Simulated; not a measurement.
# Sn3La, a composed functional: a self-consistent calculation at fixed positions

Program: an electronic-structure code (development build), plane waves with its own PAW datasets. The cell is a known structure type with other elements put in, at an estimated volume. It was generated, and needn't be a real material.

## Input

Lengths are in Å, energies in eV and positions fractional. Keys for the starting density, mixing and convergence are left out.

```yaml
crystal:
  lattice:
    - [4.704966, 0.0, 0.0]
    - [0.0, 4.704966, 0.0]
    - [0.0, 0.0, 4.704966]
  atoms:
    - { symbol: Sn, position: [0.0, 0.5, 0.5] }
    - { symbol: Sn, position: [0.5, 0.0, 0.5] }
    - { symbol: Sn, position: [0.5, 0.5, 0.0] }
    - { symbol: La, position: [0.0, 0.0, 0.0] }
kpoints:
  mp_grid: { grid: [2, 2, 2], shift: [0, 0, 0] }
magnetization:
  spin_polarized: false
scf:
  occupations: { method: methfessel_paxton, width: 0.0129 }
hamiltonian:
  pseudopotentials: { kind: paw }
  xc:
    exchange: hjs_pbesol
    correlation: pbesol
    exx: { coeff: 0.278, omega: 0.254 }
basis:
  ecutwfc: 420
```

## Result

The hybrid ran on the mesh above. Its free energy and density were then corrected to a 4×4×4 mesh, by adding the change that a PBEsol run showed between the two meshes.

- Free energy: -24125.2572 eV per cell, -6031.3143 eV per atom (its zero depends on the PAW datasets)
- Valence electrons: 53
- k-points at the start of the run: 4
- Spin: not polarised

Electrons near each atom are the smooth valence density's integral over a sphere (radii in Å: Sn 1.40, La 1.40). The spheres may overlap, only waves up to 11 Å⁻¹ are summed, and the values aren't ionic charges.

| Atom | Electrons |
|---|---|
| Sn 1 | 12.25 |
| Sn 2 | 12.25 |
| Sn 3 | 12.25 |
| La 4 | 8.22 |

Long-wave Fourier components of the smooth valence density, as its integral over the cell times exp(-iG·r), in electrons:

| h k l | d, Å | Re | Im |
|---|---|---|---|
| 0 0 1 | 4.705 | -3.94 | 0.00 |
| 0 1 0 | 4.705 | -3.94 | 0.00 |
| 1 0 0 | 4.705 | -3.94 | 0.00 |
| 0 1 1 | 3.327 | -4.30 | 0.00 |
| 0 1 -1 | 3.327 | -4.30 | 0.00 |
| 1 0 1 | 3.327 | -4.30 | 0.00 |
| 1 0 -1 | 3.327 | -4.30 | 0.00 |
| 1 1 0 | 3.327 | -4.30 | 0.00 |
| 1 -1 0 | 3.327 | -4.30 | 0.00 |
| 1 1 1 | 2.716 | 25.5 | 0.00 |
| 1 1 -1 | 2.716 | 25.5 | 0.00 |
| 1 -1 1 | 2.716 | 25.5 | 0.00 |
| 1 -1 -1 | 2.716 | 25.5 | 0.00 |
| 0 0 2 | 2.353 | 21.4 | 0.00 |

This state isn't known to be the ground state.
